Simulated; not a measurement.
# AlSi, PBE: a self-consistent calculation at fixed positions

Program: an electronic-structure code (development build), plane waves with its own PAW datasets. The system is an isolated atom, molecule or cluster in a periodic box.

## Input

Lengths are in Å, energies in eV and positions fractional. Keys for the starting density, mixing and convergence are left out.

```yaml
crystal:
  lattice:
    - [10.773215, 0.0, 0.0]
    - [0.0, 11.201804, 0.0]
    - [0.0, 0.0, 8.666967]
  atoms:
    - { symbol: Al, position: [0.119325, 0.912858, 0.067921] }
    - { symbol: Si, position: [0.33595, 0.977574, 0.025539] }
kpoints:
  mp_grid: { grid: [1, 1, 1], shift: [0.0, 0.0, 0.0] }
magnetization:
  spin_polarized: false
scf:
  occupations: { method: fermi_dirac }
  lower_state_search: "off"
hamiltonian:
  pseudopotentials: { kind: paw }
  xc: pbe
basis:
  ecutwfc: 420
```

## Result

- Free energy: -1167.4035 eV per cell, -583.7017 eV per atom (its zero depends on the PAW datasets)
- Energy extrapolated to zero smearing: -1167.1956 eV per cell
- Valence electrons: 7
- k-points at the start of the run: 1
- Spin: not polarised

Electrons near each atom are the smooth valence density's integral over a sphere (radii in Å: Al 1.40, Si 1.40). The spheres may overlap, only waves up to 11 Å⁻¹ are summed, and the values aren't ionic charges.

| Atom | Electrons |
|---|---|
| Al 1 | 1.69 |
| Si 2 | 2.75 |

Long-wave Fourier components of the smooth valence density, as its integral over the cell times exp(-iG·r), in electrons:

| h k l | d, Å | Re | Im |
|---|---|---|---|
| 0 1 0 | 11.202 | 5.84 | 1.85 |
| 1 0 0 | 10.773 | -0.05 | -4.87 |
| 0 0 1 | 8.667 | 5.55 | -1.53 |
| 1 1 0 | 7.765 | 0.88 | -3.52 |
| 1 -1 0 | 7.765 | -1.47 | -4.71 |
| 0 1 1 | 6.855 | 5.18 | 0.19 |
| 0 1 -1 | 6.855 | 4.14 | 2.65 |
| 1 0 1 | 6.753 | -1.20 | -4.26 |
| 1 0 -1 | 6.753 | 0.79 | -3.54 |
| 1 1 1 | 5.783 | -0.01 | -3.44 |
| 1 1 -1 | 5.783 | 1.11 | -2.35 |
| 1 -1 1 | 5.783 | -2.35 | -3.66 |
| 1 -1 -1 | 5.783 | -0.21 | -3.81 |
| 0 2 0 | 5.601 | 3.42 | 2.33 |

This state isn't known to be the ground state.
